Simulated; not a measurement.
# BaNiZr2O5, a composed functional: a self-consistent calculation at fixed positions

Program: an electronic-structure code (development build), plane waves with its own PAW datasets. The cell is disordered. It was generated, and needn't be a real material.

## Input

Lengths are in Å, energies in eV and positions fractional. Keys for the starting density, mixing and convergence are left out.

```yaml
crystal:
  lattice:
    - [5.704602, -1.093652, -0.189141]
    - [-0.317657, 3.990089, -0.728656]
    - [-0.549896, -0.207634, 5.11406]
  atoms:
    - { symbol: Ba, position: [0.83105, 0.97124, 0.956902] }
    - { symbol: Ni, position: [0.350388, 0.475965, 0.715571] }
    - { symbol: Zr, position: [0.335021, 0.951884, 0.112903] }
    - { symbol: Zr, position: [0.623874, 0.628012, 0.380568] }
    - { symbol: O, position: [0.578093, 0.358686, 0.9502] }
    - { symbol: O, position: [0.122915, 0.208181, 0.393179] }
    - { symbol: O, position: [0.981438, 0.425948, 0.722022] }
    - { symbol: O, position: [0.89196, 0.340137, 0.409649] }
    - { symbol: O, position: [0.098761, 0.529352, 0.256995] }
kpoints:
  mp_grid: { grid: [3, 5, 4], shift: [0.0, 0.5, 0.5] }
magnetization:
  spin_polarized: false
scf:
  occupations: { method: fermi_dirac }
  lower_state_search: "off"
hamiltonian:
  pseudopotentials: { kind: paw }
  xc:
    exchange: { pbe: { weight: 1.0, kappa: 0.601, mu: 0.1602 } }
    correlation: { pbe: { weight: 1.0, beta: 0.0494 } }
basis:
  ecutwfc: 420
```

## Result

- Free energy: -22814.1966 eV per cell, -2534.9107 eV per atom (its zero depends on the PAW datasets)
- Energy extrapolated to zero smearing: -22814.0961 eV per cell
- Valence electrons: 82
- k-points at the start of the run: 30
- Spin: not polarised

Electrons near each atom are the smooth valence density's integral over a sphere (radii in Å: Ba 1.40, Ni 1.38, Zr 1.40, O 0.95). The spheres may overlap, only waves up to 11 Å⁻¹ are summed, and the values aren't ionic charges.

| Atom | Electrons |
|---|---|
| Ba 1 | 7.77 |
| Ni 2 | 18.19 |
| Zr 3 | 10.37 |
| Zr 4 | 10.37 |
| O 5 | 5.71 |
| O 6 | 5.73 |
| O 7 | 5.61 |
| O 8 | 5.75 |
| O 9 | 5.65 |

Long-wave Fourier components of the smooth valence density, as its integral over the cell times exp(-iG·r), in electrons:

| h k l | d, Å | Re | Im |
|---|---|---|---|
| 1 0 0 | 5.513 | -4.72 | -8.94 |
| 0 0 1 | 4.939 | -1.50 | 0.93 |
| 1 0 -1 | 4.093 | -11.1 | 6.91 |
| 0 1 0 | 3.806 | -21.6 | -7.67 |
| 1 -1 0 | 3.672 | 6.83 | 12.3 |
| 0 1 -1 | 3.468 | 9.08 | 16.6 |
| 1 0 1 | 3.369 | -0.39 | -6.07 |
| 1 -1 1 | 3.123 | -14.8 | -1.04 |
| 1 -1 -1 | 2.797 | 3.17 | -17.9 |
| 1 1 -1 | 2.778 | 22.9 | -0.57 |
| 1 1 0 | 2.777 | 1.93 | -1.65 |
| 2 0 0 | 2.756 | 0.76 | 7.51 |
| 0 1 1 | 2.703 | 15.6 | -10.1 |
| 2 0 -1 | 2.634 | 15.5 | 3.13 |

This state isn't known to be the ground state.
